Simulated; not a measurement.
# Ba2S6Ta2, PBE: a self-consistent calculation at fixed positions

Program: an electronic-structure code (development build), plane waves with its own PAW datasets. The cell matches entry 4343774 of the Crystallography Open Database, at 1.014 times its volume per atom.

## Input

Lengths are in Å, energies in eV and positions fractional. Keys for the starting density, mixing and convergence are left out.

```yaml
crystal:
  lattice:
    - [6.878953, 0.0, 0.0]
    - [-3.439477, 5.957348, 0.0]
    - [0.0, 0.0, 5.771649]
  atoms:
    - { symbol: Ba, position: [0.3333, 0.6667, 0.75] }
    - { symbol: Ba, position: [0.6666, 0.3333, 0.25] }
    - { symbol: S, position: [0.1686, 0.3372, 0.25] }
    - { symbol: S, position: [0.8314, 0.1686, 0.75] }
    - { symbol: S, position: [0.6628, 0.8314, 0.25] }
    - { symbol: S, position: [0.8314, 0.6628, 0.75] }
    - { symbol: S, position: [0.1686, 0.8314, 0.25] }
    - { symbol: S, position: [0.3372, 0.1686, 0.75] }
    - { symbol: Ta, position: [0.0, 0.0, 0.0] }
    - { symbol: Ta, position: [0.0, 0.0, 0.5] }
kpoints:
  mp_grid: { grid: [3, 3, 3], shift: [0.0, 0.0, 0.0] }
magnetization:
  spin_polarized: false
scf:
  occupations: { method: fermi_dirac }
  lower_state_search: "off"
hamiltonian:
  pseudopotentials: { kind: paw }
  xc: pbe
basis:
  ecutwfc: 420
```

## Result

- Free energy: -37191.1168 eV per cell, -3719.1117 eV per atom (its zero depends on the PAW datasets)
- Energy extrapolated to zero smearing: -37191.0782 eV per cell
- Valence electrons: 82
- k-points at the start of the run: 8
- Spin: not polarised

Electrons near each atom are the smooth valence density's integral over a sphere (radii in Å: Ba 1.40, S 1.32, Ta 1.40). The spheres may overlap, only waves up to 11 Å⁻¹ are summed, and the values aren't ionic charges.

| Atom | Electrons |
|---|---|
| Ba 1 | 7.29 |
| Ba 2 | 7.29 |
| S 3 | 5.45 |
| S 4 | 5.45 |
| S 5 | 5.45 |
| S 6 | 5.45 |
| S 7 | 5.45 |
| S 8 | 5.45 |
| Ta 9 | 11.33 |
| Ta 10 | 11.33 |

Long-wave Fourier components of the smooth valence density, as its integral over the cell times exp(-iG·r), in electrons:

| h k l | d, Å | Re | Im |
|---|---|---|---|
| 1 0 0 | 5.957 | 18.6 | 0.00 |
| 1 -1 0 | 5.957 | 18.6 | 0.00 |
| 0 1 0 | 5.957 | 18.6 | 0.00 |
| 1 0 1 | 4.145 | 2.15 | 0.00 |
| 1 0 -1 | 4.145 | -2.15 | 0.00 |
| 1 -1 1 | 4.145 | -2.15 | 0.00 |
| 1 -1 -1 | 4.145 | 2.15 | 0.00 |
| 0 1 1 | 4.145 | -2.16 | 0.00 |
| 0 1 -1 | 4.145 | 2.16 | 0.00 |
| 2 -1 0 | 3.439 | 16.9 | 0.01 |
| 1 -2 0 | 3.439 | 16.9 | 0.00 |
| 1 1 0 | 3.439 | 16.9 | 0.00 |
| 2 0 0 | 2.979 | 1.74 | 0.00 |
| 2 -2 0 | 2.979 | 1.74 | 0.00 |

This state isn't known to be the ground state.
